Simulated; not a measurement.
# V2O2, PBE +U: a self-consistent calculation at fixed positions

Program: an electronic-structure code (development build), plane waves with its own PAW datasets. The cell is a known structure type with other elements put in, at an estimated volume. It was generated, and needn't be a real material.

## Input

Lengths are in Å, energies in eV and positions fractional. Keys for the starting density, mixing and convergence are left out.

```yaml
crystal:
  lattice:
    - [2.22597034, 2.22597034, 0.0]
    - [-2.22597034, 2.22597034, 0.0]
    - [0.0, 0.0, 4.45194067]
  atoms:
    - { symbol: V, position: [0.0, 0.0, 0.0], spin: 3.0 }
    - { symbol: V, position: [0.5, 0.5, 0.5], spin: 3.0 }
    - { symbol: O, position: [0.0, 0.0, 0.5] }
    - { symbol: O, position: [0.5, 0.5, 0.0] }
kpoints:
  mp_grid: { grid: [6, 6, 4], shift: [0.0, 0.0, 0.5] }
magnetization:
  spin_polarized: true
scf:
  occupations: { method: fermi_dirac, width: 0.0512 }
hamiltonian:
  pseudopotentials: { kind: paw }
  xc: pbe
  hubbard:
    projectors: all-electron-ortho-atomic
    sites: [{ species: V, l: d, u_eff: 6.86 }]
basis:
  ecutwfc: 420
```

## Result

- Free energy: -6956.5259 eV per cell, -1739.1315 eV per atom (its zero depends on the PAW datasets)
- Energy extrapolated to zero smearing: -6956.5259 eV per cell
- Valence electrons: 38
- k-points at the start of the run: 72 (the crystal's symmetry wasn't imposed)
- Spin: collinear
- Total spin moment of the cell: about 0.0 μB

Electrons near each atom are the smooth valence density's integral over a sphere (radii in Å: V 1.40, O 0.95). The spheres may overlap, only waves up to 11 Å⁻¹ are summed, and the values aren't ionic charges. The spin moments are the program's own, from other spheres that don't overlap.

| Atom | Electrons | Spin moment, μB |
|---|---|---|
| V 1 | 12.06 | -2.35 |
| V 2 | 12.06 | 2.35 |
| O 3 | 5.75 | 0.01 |
| O 4 | 5.75 | -0.01 |

Long-wave Fourier components of the smooth valence density, as its integral over the cell times exp(-iG·r), in electrons:

| h k l | d, Å | Re | Im |
|---|---|---|---|
| 0 1 1 | 2.570 | 6.83 | 0.00 |
| 0 1 -1 | 2.570 | 6.83 | 0.00 |
| 1 0 1 | 2.570 | 6.83 | 0.00 |
| 1 0 -1 | 2.570 | 6.83 | 0.00 |
| 1 1 0 | 2.226 | 20.0 | 0.00 |
| 1 -1 0 | 2.226 | 20.0 | 0.00 |
| 0 0 2 | 2.226 | 20.0 | 0.00 |
| 0 2 0 | 1.574 | 12.3 | 0.00 |
| 2 0 0 | 1.574 | 12.3 | 0.00 |
| 1 1 2 | 1.574 | 12.3 | 0.00 |
| 1 1 -2 | 1.574 | 12.3 | 0.00 |
| 1 -1 2 | 1.574 | 12.3 | 0.00 |
| 1 -1 -2 | 1.574 | 12.3 | 0.00 |
| 1 2 1 | 1.342 | 3.31 | 0.00 |

This state isn't known to be the ground state.
